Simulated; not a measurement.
# SnI4, PBE with spin-orbit coupling: a self-consistent calculation at fixed positions

Program: an electronic-structure code (development build), plane waves with its own PAW datasets. The cell matches entry 1010043 of the Crystallography Open Database, at 1.040 times its volume per atom.

## Input

Lengths are in Å, energies in eV and positions fractional. Keys for the starting density, mixing and convergence are left out.

```yaml
crystal:
  lattice:
    - [6.199481, 0.0, 0.0]
    - [0.0, 6.199481, 0.0]
    - [0.0, 0.0, 6.199481]
  atoms:
    - { symbol: Sn, position: [0.0, 0.0, 0.0] }
    - { symbol: I, position: [0.25, 0.25, 0.25] }
    - { symbol: I, position: [0.75, 0.75, 0.25] }
    - { symbol: I, position: [0.25, 0.75, 0.75] }
    - { symbol: I, position: [0.75, 0.25, 0.75] }
kpoints:
  mp_grid: { grid: [3, 3, 3], shift: [0.0, 0.0, 0.0] }
magnetization:
  noncollinear: true
  spin_orbit: true
scf:
  occupations: { method: cold, width: 0.0133 }
hamiltonian:
  pseudopotentials: { kind: paw_fr }
  xc: pbe
basis:
  ecutwfc: 420
```

## Result

- Free energy: -36091.8584 eV per cell, -7218.3717 eV per atom (its zero depends on the PAW datasets)
- Energy extrapolated to zero smearing: -36091.8584 eV per cell
- Valence electrons: 82
- k-points at the start of the run: 4
- Spin: spinor wavefunctions, with every site's spin moment under 0.01 μB

Electrons near each atom are the smooth valence density's integral over a sphere (radii in Å: Sn 1.40, I 1.40). The spheres may overlap, only waves up to 11 Å⁻¹ are summed, and the values aren't ionic charges.

| Atom | Electrons |
|---|---|
| Sn 1 | 12.25 |
| I 2 | 15.07 |
| I 3 | 15.07 |
| I 4 | 15.07 |
| I 5 | 15.07 |

Long-wave Fourier components of the smooth valence density, as its integral over the cell times exp(-iG·r), in electrons:

| h k l | d, Å | Re | Im |
|---|---|---|---|
| 0 0 1 | 6.199 | 11.9 | 0.00 |
| 0 1 0 | 6.199 | 11.9 | 0.00 |
| 1 0 0 | 6.199 | 11.9 | 0.00 |
| 0 1 1 | 4.384 | 10.1 | 0.00 |
| 0 1 -1 | 4.384 | 10.1 | 0.00 |
| 1 0 1 | 4.384 | 10.1 | 0.00 |
| 1 0 -1 | 4.384 | 10.1 | 0.00 |
| 1 1 0 | 4.384 | 10.1 | 0.00 |
| 1 -1 0 | 4.384 | 10.1 | 0.00 |
| 1 1 1 | 3.579 | 9.26 | 46.3 |
| 1 1 -1 | 3.579 | 9.26 | -46.3 |
| 1 -1 1 | 3.579 | 9.26 | -46.3 |
| 1 -1 -1 | 3.579 | 9.26 | 46.3 |
| 0 0 2 | 3.100 | -33.2 | 0.00 |

This state isn't known to be the ground state.
